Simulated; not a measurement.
# SnBaO3, HSE06: a self-consistent calculation at fixed positions

Program: an electronic-structure code (development build), plane waves with its own PAW datasets. The cell matches entry 1538370 of the Crystallography Open Database, at 0.990 times its volume per atom.

## Input

Lengths are in Å, energies in eV and positions fractional. Keys for the starting density, mixing and convergence are left out.

```yaml
crystal:
  lattice:
    - [4.095242, 0.0, 0.0]
    - [0.0, 4.095242, 0.0]
    - [0.0, 0.0, 4.095242]
  atoms:
    - { symbol: Sn, position: [0.0, 0.0, 0.0] }
    - { symbol: Ba, position: [0.5, 0.5, 0.5] }
    - { symbol: O, position: [0.5, 0.0, 0.0] }
    - { symbol: O, position: [0.0, 0.5, 0.0] }
    - { symbol: O, position: [0.0, 0.0, 0.5] }
kpoints:
  mp_grid: { grid: [3, 3, 3], shift: [0, 0, 0] }
magnetization:
  spin_polarized: false
scf:
  occupations: { method: gaussian, width: 0.0318 }
hamiltonian:
  pseudopotentials: { kind: paw }
  xc: hse06
basis:
  ecutwfc: 420
```

## Result

The hybrid ran on the mesh above. Its free energy and density were then corrected to a 5×5×5 mesh, by adding the change that a PBE run showed between the two meshes.

- Free energy: -13687.9762 eV per cell, -2737.5952 eV per atom (its zero depends on the PAW datasets)
- Valence electrons: 42
- k-points at the start of the run: 4
- Spin: not polarised

Electrons near each atom are the smooth valence density's integral over a sphere (radii in Å: Sn 1.40, Ba 1.40, O 0.95). The spheres may overlap, only waves up to 11 Å⁻¹ are summed, and the values aren't ionic charges.

| Atom | Electrons |
|---|---|
| Sn 1 | 12.78 |
| Ba 2 | 7.39 |
| O 3 | 5.78 |
| O 4 | 5.78 |
| O 5 | 5.78 |

Long-wave Fourier components of the smooth valence density, as its integral over the cell times exp(-iG·r), in electrons:

| h k l | d, Å | Re | Im |
|---|---|---|---|
| 0 0 1 | 4.095 | 9.79 | 0.00 |
| 0 1 0 | 4.095 | 9.79 | 0.00 |
| 1 0 0 | 4.095 | 9.79 | 0.00 |
| 0 1 1 | 2.896 | 6.52 | 0.00 |
| 0 1 -1 | 2.896 | 6.52 | 0.00 |
| 1 0 1 | 2.896 | 6.52 | 0.00 |
| 1 0 -1 | 2.896 | 6.52 | 0.00 |
| 1 1 0 | 2.896 | 6.52 | 0.00 |
| 1 -1 0 | 2.896 | 6.52 | 0.00 |
| 1 1 1 | 2.364 | -6.71 | 0.00 |
| 1 1 -1 | 2.364 | -6.71 | 0.00 |
| 1 -1 1 | 2.364 | -6.71 | 0.00 |
| 1 -1 -1 | 2.364 | -6.71 | 0.00 |
| 0 0 2 | 2.048 | 16.0 | 0.00 |

This state isn't known to be the ground state.
